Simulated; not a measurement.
# Se3, PBEsol: a self-consistent calculation at fixed positions

Program: an electronic-structure code (development build), plane waves with its own PAW datasets. The cell matches entry 9011648 of the Crystallography Open Database, at 1.009 times its volume per atom.

## Input

Lengths are in Å, energies in eV and positions fractional. Keys for the starting density, mixing and convergence are left out.

```yaml
crystal:
  lattice:
    - [4.38149325, 0.0, 0.0]
    - [-2.19074662, 3.7944855, 0.0]
    - [0.0, 0.0, 4.97331583]
  atoms:
    - { symbol: Se, position: [0.2254, 0.0, 0.33333] }
    - { symbol: Se, position: [0.0, 0.2254, 0.66666] }
    - { symbol: Se, position: [0.7746, 0.7746, 0.0] }
kpoints:
  mp_grid: { grid: [5, 5, 4], shift: [0.0, 0.0, 0.0] }
magnetization:
  spin_polarized: false
scf:
  occupations: { method: fermi_dirac }
  lower_state_search: "off"
hamiltonian:
  pseudopotentials: { kind: paw }
  xc: pbesol
basis:
  ecutwfc: 420
```

## Result

- Free energy: -16272.5478 eV per cell, -5424.1826 eV per atom (its zero depends on the PAW datasets)
- Energy extrapolated to zero smearing: -16272.5476 eV per cell
- Valence electrons: 48
- k-points at the start of the run: 17
- Spin: not polarised

Electrons near each atom are the smooth valence density's integral over a sphere (radii in Å: Se 1.40). The spheres may overlap, only waves up to 11 Å⁻¹ are summed, and the values aren't ionic charges.

| Atom | Electrons |
|---|---|
| Se 1 | 14.91 |
| Se 2 | 14.91 |
| Se 3 | 14.91 |

Long-wave Fourier components of the smooth valence density, as its integral over the cell times exp(-iG·r), in electrons:

| h k l | d, Å | Re | Im |
|---|---|---|---|
| 0 1 0 | 3.795 | 16.0 | 0.00 |
| 1 0 0 | 3.795 | 16.0 | 0.00 |
| 1 -1 0 | 3.795 | 16.0 | 0.00 |
| 0 1 1 | 3.017 | 4.65 | 8.06 |
| 0 1 -1 | 3.017 | -13.9 | 24.0 |
| 1 -1 1 | 3.017 | -9.30 | 0.00 |
| 1 -1 -1 | 3.017 | 27.7 | 0.00 |
| 1 0 1 | 3.017 | -13.9 | 24.0 |
| 1 0 -1 | 3.017 | 4.65 | 8.06 |
| 1 1 0 | 2.191 | -5.51 | -14.0 |
| 1 -2 0 | 2.191 | -5.51 | -14.0 |
| 2 -1 0 | 2.191 | -5.51 | 14.0 |
| 0 1 2 | 2.080 | -10.4 | 18.0 |
| 0 1 -2 | 2.080 | 3.60 | 6.24 |

This state isn't known to be the ground state.
